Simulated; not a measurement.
# Lu2F3, PBE0 with spin-orbit coupling: a self-consistent calculation at fixed positions

Program: an electronic-structure code (development build), plane waves with its own PAW datasets. The cell is a known structure type with other elements put in, at an estimated volume. It was generated, and needn't be a real material.

## Input

Lengths are in Å, energies in eV and positions fractional. Keys for the starting density, mixing and convergence are left out.

```yaml
crystal:
  lattice:
    - [3.803247, 0.0, 0.0]
    - [-1.901624, 3.293711, 0.0]
    - [0.0, 0.0, 5.952478]
  atoms:
    - { symbol: Lu, position: [0.3333, 0.6667, 0.25] }
    - { symbol: Lu, position: [0.6667, 0.3333, 0.75] }
    - { symbol: F, position: [0.25, 0.25, 0.0] }
    - { symbol: F, position: [0.75, 0.0, 0.0] }
    - { symbol: F, position: [0.0, 0.75, 0.0] }
kpoints:
  mp_grid: { grid: [3, 3, 2], shift: [0, 0, 0] }
magnetization:
  noncollinear: true
  spin_orbit: true
scf:
  occupations: { method: fermi_dirac }
hamiltonian:
  pseudopotentials: { kind: paw_fr }
  xc: pbe0
basis:
  ecutwfc: 420
```

## Result

The hybrid ran on the mesh above. Its free energy and density were then corrected to a 6×6×3 mesh, by adding the change that a PBE run showed between the two meshes.

- Free energy: -31884.2267 eV per cell, -6376.8453 eV per atom (its zero depends on the PAW datasets)
- Valence electrons: 71
- k-points at the start of the run: 8
- Spin: spinor wavefunctions, with every site's spin moment under 0.01 μB

Electrons near each atom are the smooth valence density's integral over a sphere (radii in Å: Lu 1.40, F 0.96). The spheres may overlap, only waves up to 11 Å⁻¹ are summed, and the values aren't ionic charges.

| Atom | Electrons |
|---|---|
| Lu 1 | 23.03 |
| Lu 2 | 23.03 |
| F 3 | 7.03 |
| F 4 | 7.03 |
| F 5 | 7.03 |

Long-wave Fourier components of the smooth valence density, as its integral over the cell times exp(-iG·r), in electrons:

| h k l | d, Å | Re | Im |
|---|---|---|---|
| 0 0 1 | 5.952 | 19.6 | 0.00 |
| 0 1 0 | 3.294 | -12.4 | 0.00 |
| 1 0 0 | 3.294 | -12.4 | 0.00 |
| 1 -1 0 | 3.294 | -12.4 | 0.00 |
| 0 0 2 | 2.976 | -17.2 | 0.00 |
| 0 1 1 | 2.882 | 34.3 | 0.00 |
| 0 1 -1 | 2.882 | -23.8 | 0.00 |
| 1 0 1 | 2.882 | -23.8 | 0.00 |
| 1 0 -1 | 2.882 | 34.3 | 0.00 |
| 1 -1 1 | 2.882 | 34.3 | 0.00 |
| 1 -1 -1 | 2.882 | -23.8 | 0.00 |
| 0 1 2 | 2.208 | 18.3 | 0.00 |
| 0 1 -2 | 2.208 | 18.2 | 0.00 |
| 1 0 2 | 2.208 | 18.2 | 0.00 |

A later search on this cell and these settings reached a state 18 meV per atom lower, so the state above isn't the ground state.
